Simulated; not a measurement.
# AuTl2Cl6, HSE06: a self-consistent calculation at fixed positions

Program: an electronic-structure code (development build), plane waves with its own PAW datasets. The cell is a known structure type with other elements put in, then strained and with its atoms displaced. It was generated, and needn't be a real material.

## Input

Lengths are in Å, energies in eV and positions fractional. Keys for the starting density, mixing and convergence are left out.

```yaml
crystal:
  lattice:
    - [0.009674, 4.791801, 4.877768]
    - [4.864013, -0.096676, 4.984118]
    - [4.859943, 4.894081, -0.092606]
  atoms:
    - { symbol: Au, position: [0.0171, 0.975021, 0.021254] }
    - { symbol: Tl, position: [0.269293, 0.222933, 0.23346] }
    - { symbol: Tl, position: [0.764131, 0.73271, 0.758084] }
    - { symbol: Cl, position: [0.752812, 0.241683, 0.230663] }
    - { symbol: Cl, position: [0.289968, 0.756103, 0.205979] }
    - { symbol: Cl, position: [0.209296, 0.780606, 0.736852] }
    - { symbol: Cl, position: [0.733051, 0.231672, 0.84567] }
    - { symbol: Cl, position: [0.238276, 0.254979, 0.803803] }
    - { symbol: Cl, position: [0.789583, 0.791032, 0.169307] }
kpoints:
  mp_grid: { grid: [2, 2, 2], shift: [0, 0, 0] }
magnetization:
  spin_polarized: false
scf:
  occupations: { method: methfessel_paxton, width: 0.1249 }
hamiltonian:
  pseudopotentials: { kind: paw }
  xc: hse06
basis:
  ecutwfc: 420
```

## Result

The hybrid ran on the mesh above. Its free energy and density were then corrected to a 3×3×3 mesh, by adding the change that a PBE run showed between the two meshes.

- Free energy: -42530.6695 eV per cell, -4725.6299 eV per atom (its zero depends on the PAW datasets)
- Valence electrons: 87
- k-points at the start of the run: 8
- Spin: not polarised

Electrons near each atom are the smooth valence density's integral over a sphere (radii in Å: Au 1.40, Tl 1.40, Cl 1.28). The spheres may overlap, only waves up to 11 Å⁻¹ are summed, and the values aren't ionic charges.

| Atom | Electrons |
|---|---|
| Au 1 | 18.40 |
| Tl 2 | 11.12 |
| Tl 3 | 11.10 |
| Cl 4 | 6.26 |
| Cl 5 | 6.29 |
| Cl 6 | 6.23 |
| Cl 7 | 6.28 |
| Cl 8 | 6.19 |
| Cl 9 | 6.49 |

Long-wave Fourier components of the smooth valence density, as its integral over the cell times exp(-iG·r), in electrons:

| h k l | d, Å | Re | Im |
|---|---|---|---|
| 0 1 0 | 5.745 | 20.3 | 2.27 |
| 0 0 1 | 5.739 | 27.5 | -2.44 |
| 1 1 1 | 5.598 | 14.6 | -1.65 |
| 1 0 0 | 5.583 | 17.0 | -1.58 |
| 1 1 0 | 4.974 | 6.81 | 2.67 |
| 1 0 1 | 4.888 | 6.10 | 2.59 |
| 0 1 1 | 4.857 | 5.49 | -5.04 |
| 0 1 -1 | 3.559 | 22.5 | 4.32 |
| 1 2 1 | 3.480 | 20.1 | 4.56 |
| 1 0 -1 | 3.470 | 20.1 | -0.07 |
| 1 1 2 | 3.448 | 20.6 | -1.65 |
| 1 -1 0 | 3.443 | 19.7 | -7.26 |
| 2 1 1 | 3.418 | 19.9 | 3.17 |
| 1 2 0 | 3.024 | 11.3 | 3.32 |

This state isn't known to be the ground state.
